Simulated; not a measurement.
# Eu2F4, PBEsol +U: a self-consistent calculation at fixed positions

Program: an electronic-structure code (development build), plane waves with its own PAW datasets. The cell is a known structure type with other elements put in, at an estimated volume. It was generated, and needn't be a real material.

## Input

Lengths are in Å, energies in eV and positions fractional. Keys for the starting density, mixing and convergence are left out.

```yaml
crystal:
  lattice:
    - [2.91679784, 2.91679784, 0.0]
    - [-2.91679784, 2.91679784, 0.0]
    - [0.0, 0.0, 5.83359569]
  atoms:
    - { symbol: Eu, position: [0.0, 0.0, 0.0], spin: 7.0 }
    - { symbol: Eu, position: [0.5, 0.5, 0.5], spin: -7.0 }
    - { symbol: F, position: [0.5, 0.0, 0.25] }
    - { symbol: F, position: [0.0, 0.5, 0.75] }
    - { symbol: F, position: [0.5, 0.0, 0.75] }
    - { symbol: F, position: [0.0, 0.5, 0.25] }
kpoints:
  mp_grid: { grid: [5, 5, 3], shift: [0.0, 0.0, 0.5] }
magnetization:
  spin_polarized: true
scf:
  occupations: { method: gaussian, width: 0.0216 }
hamiltonian:
  pseudopotentials: { kind: paw }
  xc: pbesol
  hubbard:
    projectors: all-electron-ortho-atomic
    sites: [{ species: Eu, l: f, u_eff: 7.07 }]
basis:
  ecutwfc: 420
```

## Result

- Free energy: -20541.7391 eV per cell, -3423.6232 eV per atom (its zero depends on the PAW datasets)
- Energy extrapolated to zero smearing: -20541.7391 eV per cell
- Valence electrons: 62
- k-points at the start of the run: 12
- Spin: collinear
- Total spin moment of the cell: about 0.0 μB

Electrons near each atom are the smooth valence density's integral over a sphere (radii in Å: Eu 1.40, F 0.96). The spheres may overlap, only waves up to 11 Å⁻¹ are summed, and the values aren't ionic charges. The spin moments are the program's own, from other spheres that don't overlap.

| Atom | Electrons | Spin moment, μB |
|---|---|---|
| Eu 1 | 14.88 | 6.79 |
| Eu 2 | 14.88 | -6.79 |
| F 3 | 6.70 | 0.00 |
| F 4 | 6.70 | 0.00 |
| F 5 | 6.70 | 0.00 |
| F 6 | 6.70 | 0.00 |

Long-wave Fourier components of the smooth valence density, as its integral over the cell times exp(-iG·r), in electrons:

| h k l | d, Å | Re | Im |
|---|---|---|---|
| 0 1 1 | 3.368 | 21.7 | 0.00 |
| 0 1 -1 | 3.368 | 21.7 | 0.00 |
| 1 0 1 | 3.368 | 21.7 | 0.00 |
| 1 0 -1 | 3.368 | 21.7 | 0.00 |
| 0 0 2 | 2.917 | -2.54 | 0.00 |
| 1 1 0 | 2.917 | -2.54 | 0.00 |
| 1 -1 0 | 2.917 | -2.54 | 0.00 |
| 1 1 2 | 2.062 | 29.3 | 0.00 |
| 1 1 -2 | 2.062 | 29.3 | 0.00 |
| 1 -1 2 | 2.062 | 29.3 | 0.00 |
| 1 -1 -2 | 2.062 | 29.3 | 0.00 |
| 0 2 0 | 2.062 | 29.3 | 0.00 |
| 2 0 0 | 2.062 | 29.3 | 0.00 |
| 0 1 3 | 1.759 | 9.67 | 0.00 |

This state isn't known to be the ground state.
